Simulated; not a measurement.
# Er2Br2O4H4, PBE: a self-consistent calculation at fixed positions

Program: an electronic-structure code (development build), plane waves with its own PAW datasets. The cell is a known structure type with other elements put in, then strained and with its atoms displaced. It was generated, and needn't be a real material.

## Input

Lengths are in Å, energies in eV and positions fractional. Keys for the starting density, mixing and convergence are left out.

```yaml
crystal:
  lattice:
    - [6.076278, -0.039039, -0.015806]
    - [-0.023818, 3.758422, -0.028232]
    - [-2.457125, -0.031276, 6.250711]
  atoms:
    - { symbol: Er, position: [0.308493, 0.280077, 0.147442] }
    - { symbol: Er, position: [0.683646, 0.771439, 0.864398] }
    - { symbol: Br, position: [0.246053, 0.731903, 0.429045] }
    - { symbol: Br, position: [0.75081, 0.250773, 0.558734] }
    - { symbol: O, position: [0.092745, 0.740487, 0.906609] }
    - { symbol: O, position: [0.897855, 0.269507, 0.084487] }
    - { symbol: H, position: [0.124887, 0.727838, 0.769773] }
    - { symbol: H, position: [0.872784, 0.248065, 0.218269] }
    - { symbol: O, position: [0.559192, 0.774264, 0.146863] }
    - { symbol: O, position: [0.435625, 0.251069, 0.839789] }
    - { symbol: H, position: [0.705403, 0.71861, 0.295887] }
    - { symbol: H, position: [0.290605, 0.278518, 0.689293] }
kpoints:
  mp_grid: { grid: [3, 5, 3], shift: [0.0, 0.5, 0.0] }
magnetization:
  spin_polarized: false
scf:
  occupations: { method: fermi_dirac }
  lower_state_search: "off"
hamiltonian:
  pseudopotentials: { kind: paw }
  xc: pbe
basis:
  ecutwfc: 420
```

## Result

- Free energy: -32081.5664 eV per cell, -2673.4639 eV per atom (its zero depends on the PAW datasets)
- Energy extrapolated to zero smearing: -32080.9375 eV per cell
- Valence electrons: 86
- k-points at the start of the run: 23
- Spin: not polarised

Electrons near each atom are the smooth valence density's integral over a sphere (radii in Å: Er 1.40, Br 1.40, O 0.95, H 0.66). The spheres may overlap, only waves up to 11 Å⁻¹ are summed, and the values aren't ionic charges.

| Atom | Electrons |
|---|---|
| Er 1 | 19.91 |
| Er 2 | 19.92 |
| Br 3 | 6.21 |
| Br 4 | 6.16 |
| O 5 | 5.79 |
| O 6 | 5.84 |
| H 7 | 0.96 |
| H 8 | 1.06 |
| O 9 | 5.76 |
| O 10 | 5.76 |
| H 11 | 0.80 |
| H 12 | 0.83 |

Long-wave Fourier components of the smooth valence density, as its integral over the cell times exp(-iG·r), in electrons:

| h k l | d, Å | Re | Im |
|---|---|---|---|
| 0 0 1 | 6.244 | 29.8 | -0.78 |
| 1 0 0 | 5.649 | -14.8 | -0.24 |
| 1 0 -1 | 5.263 | 14.6 | 1.27 |
| 0 1 0 | 3.758 | -1.86 | 0.06 |
| 1 0 1 | 3.583 | -23.9 | 0.79 |
| 1 0 -2 | 3.294 | 23.1 | 3.39 |
| 0 1 -1 | 3.241 | 17.7 | -2.21 |
| 0 1 1 | 3.199 | -18.1 | 4.66 |
| 1 -1 0 | 3.154 | 18.2 | 5.44 |
| 0 0 2 | 3.122 | -2.91 | 0.60 |
| 1 1 0 | 3.104 | -20.4 | 4.39 |
| 1 -1 -1 | 3.063 | 14.6 | 4.69 |
| 1 1 -1 | 3.053 | -17.5 | 1.76 |
| 2 0 -1 | 3.026 | -16.7 | -2.75 |

This state isn't known to be the ground state.
